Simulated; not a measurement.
# NiS4Cu2Ge, r2SCAN +U: a self-consistent calculation at fixed positions

Program: an electronic-structure code (development build), plane waves with its own PAW datasets. The cell is a known structure type with other elements put in, then strained and with its atoms displaced. It was generated, and needn't be a real material.

## Input

Lengths are in Å, energies in eV and positions fractional. Keys for the starting density, mixing and convergence are left out.

```yaml
crystal:
  lattice:
    - [-0.000603, 5.434052, 0.048599]
    - [5.483313, -0.000603, -0.08115]
    - [2.821581, 2.668678, -5.267455]
  atoms:
    - { symbol: Ni, position: [0.993888, 0.001262, 0.000935] }
    - { symbol: S, position: [0.394831, 0.397885, 0.722918] }
    - { symbol: S, position: [0.602425, 0.117247, 0.257467] }
    - { symbol: S, position: [0.874685, 0.871693, 0.735745] }
    - { symbol: S, position: [0.113473, 0.619875, 0.25801] }
    - { symbol: Cu, position: [0.746375, 0.243459, 0.502184] }
    - { symbol: Cu, position: [0.248193, 0.747234, 0.504851] }
    - { symbol: Ge, position: [0.506663, 0.500966, 0.987577] }
kpoints:
  mp_grid: { grid: [4, 4, 4], shift: [0.5, 0.5, 0.0] }
magnetization:
  spin_polarized: true
scf:
  occupations: { method: fermi_dirac, width: 0.0128 }
hamiltonian:
  pseudopotentials: { kind: paw }
  xc: r2scan
  hubbard:
    projectors: all-electron-ortho-atomic
    sites:
      - { species: Cu, l: d, u_eff: 3.43 }
      - { species: Ni, l: d, u_eff: 6.78 }
basis:
  ecutwfc: 500
```

## Result

- Free energy: -27034.9199 eV per cell, -3379.3650 eV per atom (its zero depends on the PAW datasets)
- Energy extrapolated to zero smearing: -27034.9199 eV per cell
- Valence electrons: 94
- k-points at the start of the run: 32
- Spin: collinear
- Total spin moment of the cell: about 2.0 μB

Electrons near each atom are the smooth valence density's integral over a sphere (radii in Å: Ni 1.38, S 1.32, Cu 1.40, Ge 1.40). The spheres may overlap, only waves up to 11 Å⁻¹ are summed, and the values aren't ionic charges. The spin moments are the program's own, from other spheres that don't overlap.

| Atom | Electrons | Spin moment, μB |
|---|---|---|
| Ni 1 | 17.10 | 1.79 |
| S 2 | 5.47 | 0.01 |
| S 3 | 5.45 | 0.00 |
| S 4 | 5.46 | 0.02 |
| S 5 | 5.39 | 0.02 |
| Cu 6 | 18.81 | 0.01 |
| Cu 7 | 18.93 | 0.01 |
| Ge 8 | 13.01 | 0.00 |

Long-wave Fourier components of the smooth valence density, as its integral over the cell times exp(-iG·r), in electrons:

| h k l | d, Å | Re | Im |
|---|---|---|---|
| 0 0 1 | 5.249 | -8.15 | 1.51 |
| 0 1 1 | 4.920 | 3.22 | -1.37 |
| 1 0 0 | 4.861 | 3.30 | 1.25 |
| 0 1 0 | 4.800 | 4.02 | 0.58 |
| 1 0 1 | 4.790 | 4.16 | 0.12 |
| 1 1 1 | 3.859 | -6.66 | 0.59 |
| 1 -1 0 | 3.858 | -6.70 | 0.16 |
| 1 -1 -1 | 3.161 | 53.2 | -11.5 |
| 1 1 2 | 3.122 | 54.1 | -9.76 |
| 1 1 0 | 3.097 | 52.7 | 12.2 |
| 1 -1 1 | 3.060 | 51.8 | 10.7 |
| 0 1 2 | 2.990 | 4.80 | -1.72 |
| 1 0 -1 | 2.966 | 4.43 | 1.90 |
| 1 0 2 | 2.918 | 3.38 | -0.51 |

This state isn't known to be the ground state.
